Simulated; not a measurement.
# As4Pa2, PBE: a self-consistent calculation at fixed positions

Program: an electronic-structure code (development build), plane waves with its own PAW datasets. The cell matches entry 8000223 of the Crystallography Open Database, at 1.034 times its volume per atom.

## Input

Lengths are in Å, energies in eV and positions fractional. Keys for the starting density, mixing and convergence are left out.

```yaml
crystal:
  lattice:
    - [4.012832, 0.0, 0.0]
    - [0.0, 4.012832, 0.0]
    - [0.0, 0.0, 8.218822]
  atoms:
    - { symbol: As, position: [0.0, 0.5, 0.33] }
    - { symbol: As, position: [0.5, 0.0, 0.67] }
    - { symbol: As, position: [0.0, 0.0, 0.0] }
    - { symbol: As, position: [0.5, 0.5, 0.0] }
    - { symbol: Pa, position: [0.0, 0.5, 0.735] }
    - { symbol: Pa, position: [0.5, 0.0, 0.265] }
kpoints:
  mp_grid: { grid: [5, 5, 3], shift: [0.5, 0.5, 0.0] }
magnetization:
  spin_polarized: false
scf:
  occupations: { method: fermi_dirac }
  lower_state_search: "off"
hamiltonian:
  pseudopotentials: { kind: paw }
  xc: pbe
basis:
  ecutwfc: 420
```

## Result

- Free energy: -46725.4543 eV per cell, -7787.5757 eV per atom (its zero depends on the PAW datasets)
- Energy extrapolated to zero smearing: -46725.3891 eV per cell
- Valence electrons: 86
- k-points at the start of the run: 12
- Spin: not polarised

Electrons near each atom are the smooth valence density's integral over a sphere (radii in Å: As 1.40, Pa 1.40). The spheres may overlap, only waves up to 11 Å⁻¹ are summed, and the values aren't ionic charges.

| Atom | Electrons |
|---|---|
| As 1 | 14.25 |
| As 2 | 14.25 |
| As 3 | 14.16 |
| As 4 | 14.16 |
| Pa 5 | 9.71 |
| Pa 6 | 9.71 |

Long-wave Fourier components of the smooth valence density, as its integral over the cell times exp(-iG·r), in electrons:

| h k l | d, Å | Re | Im |
|---|---|---|---|
| 0 0 1 | 8.219 | 12.5 | 0.00 |
| 0 0 2 | 4.109 | -3.41 | 0.00 |
| 0 1 1 | 3.606 | 0.00 | 7.37 |
| 0 1 -1 | 3.606 | 0.00 | -7.37 |
| 1 0 1 | 3.606 | 0.00 | -7.37 |
| 1 0 -1 | 3.606 | 0.00 | 7.37 |
| 0 1 2 | 2.871 | 0.00 | -15.1 |
| 0 1 -2 | 2.871 | 0.00 | 15.1 |
| 1 0 2 | 2.871 | 0.00 | 15.1 |
| 1 0 -2 | 2.871 | 0.00 | -15.1 |
| 1 1 0 | 2.837 | -8.28 | 0.00 |
| 1 -1 0 | 2.837 | -8.28 | 0.00 |
| 0 0 3 | 2.740 | 39.7 | 0.00 |
| 1 1 1 | 2.682 | 28.2 | 0.00 |

This state isn't known to be the ground state.
